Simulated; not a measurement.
# Ge2ZnNa6, PBE: a self-consistent calculation at fixed positions

Program: an electronic-structure code (development build), plane waves with its own PAW datasets. The cell is a known structure type with other elements put in, then strained and with its atoms displaced. It was generated, and needn't be a real material.

## Input

Lengths are in Å, energies in eV and positions fractional. Keys for the starting density, mixing and convergence are left out.

```yaml
crystal:
  lattice:
    - [0.011619, 5.17929, 0.080638]
    - [4.820728, -2.578949, -0.034129]
    - [1.241461, -0.133117, -8.999262]
  atoms:
    - { symbol: Ge, position: [0.144552, 0.327694, 0.796088] }
    - { symbol: Ge, position: [0.856998, 0.690287, 0.250674] }
    - { symbol: Zn, position: [0.999352, 0.967459, 0.012243] }
    - { symbol: Na, position: [0.522875, 0.986145, 0.715036] }
    - { symbol: Na, position: [0.498898, 0.075481, 0.274469] }
    - { symbol: Na, position: [0.336804, 0.575222, 0.054751] }
    - { symbol: Na, position: [0.681845, 0.43917, 0.908496] }
    - { symbol: Na, position: [0.179262, 0.285274, 0.381424] }
    - { symbol: Na, position: [0.809876, 0.625833, 0.587912] }
kpoints:
  mp_grid: { grid: [4, 4, 2], shift: [0.5, 0.5, 0.0] }
magnetization:
  spin_polarized: false
scf:
  occupations: { method: fermi_dirac }
  lower_state_search: "off"
hamiltonian:
  pseudopotentials: { kind: paw }
  xc: pbe
basis:
  ecutwfc: 420
```

## Result

- Free energy: -20827.5870 eV per cell, -2314.1763 eV per atom (its zero depends on the PAW datasets)
- Energy extrapolated to zero smearing: -20827.5708 eV per cell
- Valence electrons: 94
- k-points at the start of the run: 16
- Spin: not polarised

Electrons near each atom are the smooth valence density's integral over a sphere (radii in Å: Ge 1.40, Zn 1.40, Na 1.40). The spheres may overlap, only waves up to 11 Å⁻¹ are summed, and the values aren't ionic charges.

| Atom | Electrons |
|---|---|
| Ge 1 | 12.85 |
| Ge 2 | 12.83 |
| Zn 3 | 11.26 |
| Na 4 | 8.27 |
| Na 5 | 8.29 |
| Na 6 | 8.37 |
| Na 7 | 8.39 |
| Na 8 | 8.24 |
| Na 9 | 8.23 |

Long-wave Fourier components of the smooth valence density, as its integral over the cell times exp(-iG·r), in electrons:

| h k l | d, Å | Re | Im |
|---|---|---|---|
| 0 0 1 | 8.998 | 13.7 | -1.10 |
| 0 1 0 | 4.782 | -6.67 | -1.61 |
| 1 0 0 | 4.570 | 8.58 | 1.62 |
| 1 -1 0 | 4.537 | 16.4 | -5.47 |
| 0 0 2 | 4.499 | -13.0 | 7.01 |
| 0 1 1 | 4.482 | 10.9 | -3.10 |
| 1 -1 -1 | 4.208 | 19.3 | 9.31 |
| 1 0 1 | 4.138 | 6.01 | -6.10 |
| 1 0 -1 | 4.014 | 1.05 | -1.95 |
| 0 1 -1 | 4.004 | -12.3 | 5.22 |
| 1 -1 1 | 3.910 | -4.31 | -0.49 |
| 0 1 2 | 3.524 | 16.8 | 1.14 |
| 1 -1 -2 | 3.351 | 17.1 | -3.96 |
| 1 0 2 | 3.268 | 14.6 | 1.59 |

This state isn't known to be the ground state.
